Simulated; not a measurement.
# Ag2La2Ge4, PBE: a self-consistent calculation at fixed positions

Program: an electronic-structure code (development build), plane waves with its own PAW datasets. The cell is a known structure type with other elements put in, then strained and with its atoms displaced. It was generated, and needn't be a real material.

## Input

Lengths are in Å, energies in eV and positions fractional. Keys for the starting density, mixing and convergence are left out.

```yaml
crystal:
  lattice:
    - [4.133335, -0.081984, -0.247081]
    - [-0.081984, 4.225777, -0.034783]
    - [-0.611439, -0.086075, 9.379842]
  atoms:
    - { symbol: Ag, position: [0.772434, 0.242803, 0.993525] }
    - { symbol: Ag, position: [0.228794, 0.761639, 0.999391] }
    - { symbol: La, position: [0.243816, 0.251004, 0.771787] }
    - { symbol: La, position: [0.734141, 0.758564, 0.235664] }
    - { symbol: Ge, position: [0.228844, 0.237008, 0.314287] }
    - { symbol: Ge, position: [0.732173, 0.749649, 0.676491] }
    - { symbol: Ge, position: [0.730469, 0.231335, 0.51175] }
    - { symbol: Ge, position: [0.213322, 0.732207, 0.503284] }
kpoints:
  mp_grid: { grid: [5, 4, 2], shift: [0.0, 0.0, 0.0] }
magnetization:
  spin_polarized: false
scf:
  occupations: { method: cold, width: 0.1496 }
  lower_state_search: "off"
hamiltonian:
  pseudopotentials: { kind: paw }
  xc: pbe
basis:
  ecutwfc: 420
```

## Result

- Free energy: -44861.5611 eV per cell, -5607.6951 eV per atom (its zero depends on the PAW datasets)
- Energy extrapolated to zero smearing: -44861.5630 eV per cell
- Valence electrons: 116
- k-points at the start of the run: 22
- Spin: not polarised

Electrons near each atom are the smooth valence density's integral over a sphere (radii in Å: Ag 1.40, La 1.40, Ge 1.40). The spheres may overlap, only waves up to 11 Å⁻¹ are summed, and the values aren't ionic charges.

| Atom | Electrons |
|---|---|
| Ag 1 | 18.16 |
| Ag 2 | 18.15 |
| La 3 | 8.41 |
| La 4 | 8.38 |
| Ge 5 | 12.98 |
| Ge 6 | 13.12 |
| Ge 7 | 13.05 |
| Ge 8 | 13.02 |

Long-wave Fourier components of the smooth valence density, as its integral over the cell times exp(-iG·r), in electrons:

| h k l | d, Å | Re | Im |
|---|---|---|---|
| 0 0 1 | 9.325 | 0.62 | 1.68 |
| 0 0 2 | 4.663 | 26.2 | -1.02 |
| 0 1 0 | 4.223 | 3.10 | 0.00 |
| 1 0 0 | 4.106 | 5.23 | 0.19 |
| 1 0 -1 | 3.944 | 12.2 | 0.56 |
| 0 1 -1 | 3.877 | 8.68 | 0.21 |
| 0 1 1 | 3.817 | -6.06 | -1.99 |
| 1 0 1 | 3.596 | -7.24 | -2.63 |
| 1 0 -2 | 3.292 | -12.7 | -1.46 |
| 0 1 -2 | 3.163 | -16.1 | 0.39 |
| 0 0 3 | 3.108 | 22.6 | 6.38 |
| 0 1 2 | 3.098 | 17.5 | 1.38 |
| 1 -1 0 | 3.006 | -16.9 | 0.90 |
| 1 -1 -1 | 2.927 | -12.2 | 2.03 |

This state isn't known to be the ground state.
